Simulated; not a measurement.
# Lu7Te2Pd2, a composed functional: a self-consistent calculation at fixed positions

Program: an electronic-structure code (development build), plane waves with its own PAW datasets. The cell is disordered. It was generated, and needn't be a real material.

## Input

Lengths are in Å, energies in eV and positions fractional. Keys for the starting density, mixing and convergence are left out.

```yaml
crystal:
  lattice:
    - [5.503197, 0.447055, -0.138475]
    - [-0.920402, 6.577186, 0.704788]
    - [-0.67991, -0.925588, 7.880314]
  atoms:
    - { symbol: Lu, position: [0.864994, 0.508742, 0.428247] }
    - { symbol: Te, position: [0.215387, 0.893322, 0.015017] }
    - { symbol: Lu, position: [0.633553, 0.184503, 0.075642] }
    - { symbol: Lu, position: [0.47795, 0.892182, 0.724087] }
    - { symbol: Pd, position: [0.997017, 0.647512, 0.776123] }
    - { symbol: Pd, position: [0.268344, 0.491709, 0.032429] }
    - { symbol: Lu, position: [0.516174, 0.38112, 0.70925] }
    - { symbol: Lu, position: [0.831166, 0.03039, 0.453763] }
    - { symbol: Lu, position: [0.365799, 0.727918, 0.345619] }
    - { symbol: Lu, position: [0.739345, 0.717249, 0.068952] }
    - { symbol: Te, position: [0.162253, 0.186481, 0.223013] }
kpoints:
  mp_grid: { grid: [4, 3, 3], shift: [0.5, 0.5, 0.0] }
magnetization:
  spin_polarized: false
scf:
  occupations: { method: fermi_dirac }
  lower_state_search: "off"
hamiltonian:
  pseudopotentials: { kind: paw }
  xc:
    exchange: { pbe: { weight: 1.0, kappa: 0.577, mu: 0.2582 } }
    correlation: pbe
basis:
  ecutwfc: 420
```

## Result

- Free energy: -131404.3076 eV per cell, -11945.8461 eV per atom (its zero depends on the PAW datasets)
- Energy extrapolated to zero smearing: -131404.1153 eV per cell
- Valence electrons: 243
- k-points at the start of the run: 18
- Spin: not polarised

Electrons near each atom are the smooth valence density's integral over a sphere (radii in Å: Lu 1.40, Te 1.40, Pd 1.40). The spheres may overlap, only waves up to 11 Å⁻¹ are summed, and the values aren't ionic charges.

| Atom | Electrons |
|---|---|
| Lu 1 | 22.94 |
| Te 2 | 14.49 |
| Lu 3 | 23.01 |
| Lu 4 | 22.94 |
| Pd 5 | 17.31 |
| Pd 6 | 17.40 |
| Lu 7 | 22.79 |
| Lu 8 | 22.90 |
| Lu 9 | 22.99 |
| Lu 10 | 23.01 |
| Te 11 | 14.33 |

Long-wave Fourier components of the smooth valence density, as its integral over the cell times exp(-iG·r), in electrons:

| h k l | d, Å | Re | Im |
|---|---|---|---|
| 0 0 1 | 7.907 | 11.9 | -13.6 |
| 0 1 0 | 6.666 | -7.73 | 27.8 |
| 1 0 0 | 5.474 | -25.2 | 16.9 |
| 0 1 -1 | 5.110 | 5.94 | 8.13 |
| 0 1 1 | 5.083 | -5.62 | -5.95 |
| 1 0 -1 | 4.775 | -15.8 | 3.95 |
| 1 -1 0 | 4.362 | -22.1 | -1.65 |
| 1 0 1 | 4.268 | -13.4 | -39.5 |
| 1 1 0 | 4.110 | 1.09 | 8.61 |
| 1 -1 -1 | 3.976 | -15.3 | -7.72 |
| 0 0 2 | 3.953 | 9.92 | -9.19 |
| 1 1 -1 | 3.794 | 6.19 | 28.8 |
| 1 -1 1 | 3.679 | 35.4 | -24.6 |
| 1 1 1 | 3.515 | -31.6 | 12.8 |

This state isn't known to be the ground state.
